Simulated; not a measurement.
# Mn2O6Sr2, r2SCAN +U: a self-consistent calculation at fixed positions

Program: an electronic-structure code (development build), plane waves with its own PAW datasets. The cell is a known structure type with other elements put in, at an estimated volume. It was generated, and needn't be a real material.

## Input

Lengths are in Å, energies in eV and positions fractional. Keys for the starting density, mixing and convergence are left out.

```yaml
crystal:
  lattice:
    - [0.0, 3.73547459, 3.73547459]
    - [3.73547459, 0.0, 3.73547459]
    - [3.73547459, 3.73547459, 0.0]
  atoms:
    - { symbol: Mn, position: [0.0, 0.0, 0.0], spin: 3.0 }
    - { symbol: Mn, position: [0.5, 0.5, 0.5], spin: -3.0 }
    - { symbol: O, position: [0.75, 0.25, 0.25] }
    - { symbol: O, position: [0.25, 0.75, 0.75] }
    - { symbol: O, position: [0.25, 0.75, 0.25] }
    - { symbol: O, position: [0.75, 0.25, 0.75] }
    - { symbol: O, position: [0.25, 0.25, 0.75] }
    - { symbol: O, position: [0.75, 0.75, 0.25] }
    - { symbol: Sr, position: [0.25, 0.25, 0.25] }
    - { symbol: Sr, position: [0.75, 0.75, 0.75] }
kpoints:
  mp_grid: { grid: [4, 4, 4], shift: [0.0, 0.0, 0.0] }
magnetization:
  spin_polarized: true
scf:
  occupations: { method: fermi_dirac }
hamiltonian:
  pseudopotentials: { kind: paw }
  xc: r2scan
  hubbard:
    projectors: all-electron-ortho-atomic
    sites: [{ species: Mn, l: d, u_eff: 2.04 }]
basis:
  ecutwfc: 500
```

## Result

- Free energy: -18337.0494 eV per cell, -1833.7049 eV per atom (its zero depends on the PAW datasets)
- Energy extrapolated to zero smearing: -18337.0482 eV per cell
- Valence electrons: 86
- k-points at the start of the run: 8
- Spin: collinear
- Total spin moment of the cell: about 0.0 μB

Electrons near each atom are the smooth valence density's integral over a sphere (radii in Å: Mn 1.40, O 0.95, Sr 1.40). The spheres may overlap, only waves up to 11 Å⁻¹ are summed, and the values aren't ionic charges. The spin moments are the program's own, from other spheres that don't overlap.

| Atom | Electrons | Spin moment, μB |
|---|---|---|
| Mn 1 | 16.12 | 2.46 |
| Mn 2 | 16.12 | -2.46 |
| O 3 | 5.82 | 0.00 |
| O 4 | 5.82 | 0.00 |
| O 5 | 5.82 | 0.00 |
| O 6 | 5.82 | 0.00 |
| O 7 | 5.82 | 0.00 |
| O 8 | 5.82 | 0.00 |
| Sr 9 | 8.17 | 0.00 |
| Sr 10 | 8.17 | 0.00 |

Long-wave Fourier components of the smooth valence density, as its integral over the cell times exp(-iG·r), in electrons:

| h k l | d, Å | Re | Im |
|---|---|---|---|
| 0 1 1 | 3.736 | 21.0 | 0.00 |
| 1 0 1 | 3.736 | 21.0 | 0.00 |
| 1 1 0 | 3.736 | 21.0 | 0.00 |
| 0 1 -1 | 2.641 | 18.2 | 0.00 |
| 1 0 -1 | 2.641 | 18.2 | 0.00 |
| 1 1 2 | 2.641 | 18.2 | 0.00 |
| 1 2 1 | 2.641 | 18.2 | 0.00 |
| 1 -1 0 | 2.641 | 18.2 | 0.00 |
| 2 1 1 | 2.641 | 18.2 | 0.00 |
| 0 0 2 | 2.157 | -9.84 | 0.00 |
| 0 2 0 | 2.157 | -9.84 | 0.00 |
| 2 0 0 | 2.157 | -9.84 | 0.00 |
| 2 2 2 | 2.157 | -9.84 | 0.00 |
| 0 2 2 | 1.868 | 34.1 | 0.00 |

This state isn't known to be the ground state.
